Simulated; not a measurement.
# Ca4I2P2, r2SCAN: a self-consistent calculation at fixed positions

Program: an electronic-structure code (development build), plane waves with its own PAW datasets. The cell is strained, with displaced atoms. It was generated, and needn't be a real material.

## Input

Lengths are in Å, energies in eV and positions fractional. Keys for the starting density, mixing and convergence are left out.

```yaml
crystal:
  lattice:
    - [6.292606, 3.631927, 0.006149]
    - [-2.098925, 3.634334, 0.003346]
    - [-2.095825, 1.219866, 7.206078]
  atoms:
    - { symbol: Ca, position: [0.128572, 0.652105, 0.723766] }
    - { symbol: Ca, position: [0.594716, 0.151926, 0.68834] }
    - { symbol: Ca, position: [0.344672, 0.880385, 0.314726] }
    - { symbol: Ca, position: [0.887594, 0.332421, 0.322365] }
    - { symbol: I, position: [0.00131, 0.984721, 0.989756] }
    - { symbol: I, position: [0.470072, 0.412234, 0.019986] }
    - { symbol: P, position: [0.239472, 0.28858, 0.523181] }
    - { symbol: P, position: [0.766673, 0.700485, 0.569931] }
kpoints:
  mp_grid: { grid: [3, 5, 3], shift: [0.5, 0.5, 0.0] }
magnetization:
  spin_polarized: false
scf:
  occupations: { method: fermi_dirac }
  lower_state_search: "off"
hamiltonian:
  pseudopotentials: { kind: paw }
  xc: r2scan
basis:
  ecutwfc: 500
```

## Result

- Free energy: -23872.8151 eV per cell, -2984.1019 eV per atom (its zero depends on the PAW datasets)
- Energy extrapolated to zero smearing: -23872.8150 eV per cell
- Valence electrons: 84
- k-points at the start of the run: 23
- Spin: not polarised

Electrons near each atom are the smooth valence density's integral over a sphere (radii in Å: Ca 1.40, I 1.40, P 1.39). The spheres may overlap, only waves up to 11 Å⁻¹ are summed, and the values aren't ionic charges.

| Atom | Electrons |
|---|---|
| Ca 1 | 8.59 |
| Ca 2 | 8.58 |
| Ca 3 | 8.48 |
| Ca 4 | 8.41 |
| I 5 | 15.20 |
| I 6 | 15.21 |
| P 7 | 4.72 |
| P 8 | 4.59 |

Long-wave Fourier components of the smooth valence density, as the integral over the cell of the density times exp(-iG·r), in electrons:

| h k l | d, Å | Re | Im |
|---|---|---|---|
| 0 0 1 | 7.205 | 9.97 | 2.52 |
| 1 0 0 | 7.167 | 1.58 | -5.96 |
| 1 0 -1 | 5.558 | 1.75 | -3.78 |
| 1 0 1 | 4.710 | -0.84 | -1.85 |
| 0 1 1 | 4.031 | -1.00 | -3.22 |
| 0 1 0 | 4.028 | 1.69 | -6.69 |
| 0 0 2 | 3.603 | 8.27 | -1.14 |
| 1 -1 -1 | 3.585 | 22.5 | -4.65 |
| 2 0 0 | 3.583 | 17.9 | 4.15 |
| 1 1 0 | 3.582 | 18.2 | 8.95 |
| 1 0 -2 | 3.454 | -2.33 | -7.54 |
| 1 1 1 | 3.447 | 1.27 | 7.80 |
| 1 -1 0 | 3.444 | 2.60 | -7.87 |
| 2 0 -1 | 3.442 | 3.36 | 0.88 |

This state isn't known to be the ground state.
